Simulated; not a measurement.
# Ba2Cu3N4Cl2, LDA: a self-consistent calculation at fixed positions

Program: an electronic-structure code (development build), plane waves with its own PAW datasets. The cell is a known structure type with other elements put in, at an estimated volume. It was generated, and needn't be a real material.

## Input

Lengths are in Å, energies in eV and positions fractional. Keys for the starting density, mixing and convergence are left out.

```yaml
crystal:
  lattice:
    - [0.0, 5.55346319, 0.0]
    - [5.55346319, 0.0, 0.0]
    - [2.7767316, 2.7767316, -6.94962994]
  atoms:
    - { symbol: Ba, position: [0.36, 0.36, 0.28] }
    - { symbol: Ba, position: [0.64, 0.64, 0.72] }
    - { symbol: Cu, position: [0.5, 0.0, 0.0] }
    - { symbol: Cu, position: [0.0, 0.5, 0.0] }
    - { symbol: Cu, position: [0.0, 0.0, 0.0] }
    - { symbol: "N", position: [0.25, 0.25, 0.0] }
    - { symbol: "N", position: [0.25, 0.75, 0.0] }
    - { symbol: "N", position: [0.75, 0.75, 0.0] }
    - { symbol: "N", position: [0.75, 0.25, 0.0] }
    - { symbol: Cl, position: [0.75, 0.25, 0.5] }
    - { symbol: Cl, position: [0.25, 0.75, 0.5] }
kpoints:
  mp_grid: { grid: [4, 4, 3], shift: [0.5, 0.5, 0.5] }
magnetization:
  spin_polarized: false
scf:
  occupations: { method: fermi_dirac }
  lower_state_search: "off"
hamiltonian:
  pseudopotentials: { kind: paw }
  xc: lda
basis:
  ecutwfc: 420
```

## Result

- Free energy: -34812.6027 eV per cell, -3164.7821 eV per atom (its zero depends on the PAW datasets)
- Energy extrapolated to zero smearing: -34812.4900 eV per cell
- Valence electrons: 111
- k-points at the start of the run: 16
- Spin: not polarised

Electrons near each atom are the smooth valence density's integral over a sphere (radii in Å: Ba 1.40, Cu 1.40, N 1.02, Cl 1.28). The spheres may overlap, only waves up to 11 Å⁻¹ are summed, and the values aren't ionic charges.

| Atom | Electrons |
|---|---|
| Ba 1 | 7.37 |
| Ba 2 | 7.37 |
| Cu 3 | 19.11 |
| Cu 4 | 19.11 |
| Cu 5 | 19.15 |
| N 6 | 4.67 |
| N 7 | 4.67 |
| N 8 | 4.67 |
| N 9 | 4.67 |
| Cl 10 | 6.19 |
| Cl 11 | 6.19 |

Long-wave Fourier components of the smooth valence density, as its integral over the cell times exp(-iG·r), in electrons:

| h k l | d, Å | Re | Im |
|---|---|---|---|
| 0 0 1 | 6.950 | 57.0 | 0.00 |
| 0 1 0 | 5.157 | 8.59 | 0.00 |
| 1 0 0 | 5.157 | 8.59 | 0.00 |
| 0 1 1 | 5.157 | 8.59 | 0.00 |
| 1 0 1 | 5.157 | 8.59 | 0.00 |
| 1 1 1 | 3.927 | -15.2 | 0.00 |
| 1 -1 0 | 3.927 | -15.2 | 0.00 |
| 0 1 -1 | 3.558 | 23.3 | 0.00 |
| 1 0 -1 | 3.558 | 23.3 | 0.00 |
| 0 1 2 | 3.558 | 23.3 | 0.00 |
| 1 0 2 | 3.558 | 23.3 | 0.00 |
| 0 0 2 | 3.475 | 61.2 | 0.00 |
| 1 1 0 | 3.419 | -8.40 | 0.00 |
| 1 1 2 | 3.419 | -8.40 | 0.00 |

This state isn't known to be the ground state.
